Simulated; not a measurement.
# Y2Sb2Ni2, PBE: a self-consistent calculation at fixed positions

Program: an electronic-structure code (development build), plane waves with its own PAW datasets. The cell is strained, with displaced atoms. It was generated, and needn't be a real material.

## Input

Lengths are in Å, energies in eV and positions fractional. Keys for the starting density, mixing and convergence are left out.

```yaml
crystal:
  lattice:
    - [-3.305448, 6.43936, 3.217043]
    - [3.154465, -0.074332, 3.214724]
    - [3.118706, 3.145596, -0.038573]
  atoms:
    - { symbol: "Y", position: [0.24968, 0.754096, 0.505252] }
    - { symbol: "Y", position: [0.750722, 0.263863, 0.482888] }
    - { symbol: Sb, position: [0.003615, 0.010242, 0.00167] }
    - { symbol: Sb, position: [0.497716, 0.501382, 0.014697] }
    - { symbol: Ni, position: [0.135728, 0.373665, 0.244898] }
    - { symbol: Ni, position: [0.623529, 0.867382, 0.259476] }
kpoints:
  mp_grid: { grid: [3, 5, 5], shift: [0.5, 0.5, 0.5] }
magnetization:
  spin_polarized: false
scf:
  occupations: { method: gaussian, width: 0.0414 }
  lower_state_search: "off"
hamiltonian:
  pseudopotentials: { kind: paw }
  xc: pbe
basis:
  ecutwfc: 420
```

## Result

- Free energy: -32351.1034 eV per cell, -5391.8506 eV per atom (its zero depends on the PAW datasets)
- Energy extrapolated to zero smearing: -32351.1034 eV per cell
- Valence electrons: 88
- k-points at the start of the run: 38
- Spin: not polarised

Electrons near each atom are the smooth valence density's integral over a sphere (radii in Å: Y 1.40, Sb 1.40, Ni 1.38). The spheres may overlap, only waves up to 11 Å⁻¹ are summed, and the values aren't ionic charges.

| Atom | Electrons |
|---|---|
| Y 1 | 9.00 |
| Y 2 | 8.96 |
| Sb 3 | 13.22 |
| Sb 4 | 13.24 |
| Ni 5 | 17.71 |
| Ni 6 | 17.69 |

Long-wave Fourier components of the smooth valence density, as the integral over the cell of the density times exp(-iG·r), in electrons:

| h k l | d, Å | Re | Im |
|---|---|---|---|
| 1 0 0 | 7.485 | -0.90 | -1.41 |
| 0 1 0 | 3.902 | -0.87 | -0.15 |
| 1 0 1 | 3.840 | 1.09 | 0.35 |
| 0 1 1 | 3.783 | -1.05 | -0.29 |
| 2 0 0 | 3.743 | 6.03 | -30.0 |
| 1 -1 0 | 3.740 | 9.54 | 29.9 |
| 0 0 1 | 3.684 | 7.34 | -31.3 |
| 1 1 1 | 3.626 | 8.09 | 28.0 |
| 1 1 0 | 3.234 | 2.00 | -1.39 |
| 2 0 1 | 3.200 | 1.87 | 1.30 |
| 1 -1 -1 | 3.173 | 1.72 | 2.97 |
| 2 -1 0 | 2.975 | 1.26 | -1.32 |
| 1 0 -1 | 2.946 | 0.88 | -2.66 |
| 2 1 1 | 2.911 | 1.23 | -1.40 |

This state isn't known to be the ground state. Spin polarisation was switched off, and a magnetic state may lie much lower.
